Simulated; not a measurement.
# Ge2CeTmCu2, revPBE: a self-consistent calculation at fixed positions

Program: an electronic-structure code (development build), plane waves with its own PAW datasets. The cell is a crystal's, with a point defect. It was generated, and needn't be a real material.

## Input

Lengths are in Å, energies in eV and positions fractional. Keys for the starting density, mixing and convergence are left out.

```yaml
crystal:
  lattice:
    - [2.155421, 3.750681, 0.022491]
    - [-1.961636, 3.638799, -0.06752]
    - [0.165487, -0.047797, 7.442865]
  atoms:
    - { symbol: Ge, position: [0.312416, 0.32878, 0.247382] }
    - { symbol: Ge, position: [0.669369, 0.651967, 0.744845] }
    - { symbol: Ce, position: [0.02828, 0.970774, 0.997803] }
    - { symbol: Tm, position: [0.989562, 0.008162, 0.495106] }
    - { symbol: Cu, position: [0.355872, 0.296883, 0.740108] }
    - { symbol: Cu, position: [0.682284, 0.639633, 0.25823] }
kpoints:
  mp_grid: { grid: [5, 5, 3], shift: [0.0, 0.0, 0.0] }
magnetization:
  spin_polarized: false
scf:
  occupations: { method: fermi_dirac }
  lower_state_search: "off"
hamiltonian:
  pseudopotentials: { kind: paw }
  xc: revpbe
basis:
  ecutwfc: 420
```

## Result

- Free energy: -41361.3654 eV per cell, -6893.5609 eV per atom (its zero depends on the PAW datasets)
- Energy extrapolated to zero smearing: -41361.0945 eV per cell
- Valence electrons: 101
- k-points at the start of the run: 38
- Spin: not polarised

Electrons near each atom are the smooth valence density's integral over a sphere (radii in Å: Ge 1.40, Ce 1.40, Tm 1.40, Cu 1.40). The spheres may overlap, only waves up to 11 Å⁻¹ are summed, and the values aren't ionic charges.

| Atom | Electrons |
|---|---|
| Ge 1 | 13.26 |
| Ge 2 | 13.27 |
| Ce 3 | 9.41 |
| Tm 4 | 20.92 |
| Cu 5 | 18.79 |
| Cu 6 | 18.78 |

Long-wave Fourier components of the smooth valence density, as its integral over the cell times exp(-iG·r), in electrons:

| h k l | d, Å | Re | Im |
|---|---|---|---|
| 0 0 1 | 7.437 | -13.4 | -0.53 |
| 0 0 2 | 3.719 | -29.3 | -0.14 |
| 1 1 0 | 3.691 | -3.85 | -2.37 |
| 1 0 0 | 3.676 | -2.16 | 1.47 |
| 0 1 0 | 3.511 | -2.80 | -3.43 |
| 1 0 1 | 3.339 | -3.08 | -7.11 |
| 1 1 -1 | 3.325 | -1.57 | 0.63 |
| 1 1 1 | 3.287 | -19.2 | -0.32 |
| 1 0 -1 | 3.253 | -17.7 | 2.15 |
| 0 1 -1 | 3.232 | -19.2 | -2.12 |
| 0 1 1 | 3.122 | -1.82 | 5.33 |
| 1 0 2 | 2.658 | 37.5 | 0.91 |
| 1 1 -2 | 2.638 | 38.9 | 0.68 |
| 0 1 -2 | 2.612 | 42.2 | 1.92 |

This state isn't known to be the ground state.
